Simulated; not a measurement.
# HgTb3, a composed functional: a self-consistent calculation at fixed positions

Program: an electronic-structure code (development build), plane waves with its own PAW datasets. The cell is a known structure type with other elements put in, at an estimated volume. It was generated, and needn't be a real material.

## Input

Lengths are in Å, energies in eV and positions fractional. Keys for the starting density, mixing and convergence are left out.

```yaml
crystal:
  lattice:
    - [4.968642, 0.0, 0.0]
    - [0.0, 4.968642, 0.0]
    - [0.0, 0.0, 4.968642]
  atoms:
    - { symbol: Hg, position: [0.0, 0.0, 0.0] }
    - { symbol: Tb, position: [0.0, 0.5, 0.5] }
    - { symbol: Tb, position: [0.5, 0.0, 0.5] }
    - { symbol: Tb, position: [0.5, 0.5, 0.0] }
kpoints:
  mp_grid: { grid: [2, 2, 2], shift: [0, 0, 0] }
magnetization:
  spin_polarized: false
scf:
  occupations: { method: fermi_dirac }
hamiltonian:
  pseudopotentials: { kind: paw }
  xc:
    exchange: pbe
    correlation: pbe
    exx: { coeff: 0.112, omega: 0.28 }
basis:
  ecutwfc: 420
```

## Result

The hybrid ran on the mesh above. Its free energy and density were then corrected to a 4×4×4 mesh, by adding the change that a PBE run showed between the two meshes.

- Free energy: -43629.9481 eV per cell, -10907.4870 eV per atom (its zero depends on the PAW datasets)
- Valence electrons: 77
- Spin: not polarised

Electrons near each atom are the smooth valence density's integral over a sphere (radii in Å: Hg 1.40, Tb 1.40). The spheres may overlap, only waves up to 11 Å⁻¹ are summed, and the values aren't ionic charges.

| Atom | Electrons |
|---|---|
| Hg 1 | 18.58 |
| Tb 2 | 16.78 |
| Tb 3 | 16.78 |
| Tb 4 | 16.78 |

Long-wave Fourier components of the smooth valence density, as its integral over the cell times exp(-iG·r), in electrons:

| h k l | d, Å | Re | Im |
|---|---|---|---|
| 0 0 1 | 4.969 | 1.38 | 0.00 |
| 0 1 0 | 4.969 | 1.38 | 0.00 |
| 1 0 0 | 4.969 | 1.38 | 0.00 |
| 0 1 1 | 3.513 | 1.28 | 0.00 |
| 0 1 -1 | 3.513 | 1.25 | 0.00 |
| 1 0 1 | 3.513 | 1.25 | 0.00 |
| 1 0 -1 | 3.513 | 1.28 | 0.00 |
| 1 1 0 | 3.513 | 1.28 | 0.00 |
| 1 -1 0 | 3.513 | 1.25 | 0.00 |
| 1 1 1 | 2.869 | 45.4 | 0.00 |
| 1 1 -1 | 2.869 | 45.4 | 0.00 |
| 1 -1 1 | 2.869 | 45.5 | 0.00 |
| 1 -1 -1 | 2.869 | 45.4 | 0.00 |
| 0 0 2 | 2.484 | 40.0 | 0.00 |

This state isn't known to be the ground state.
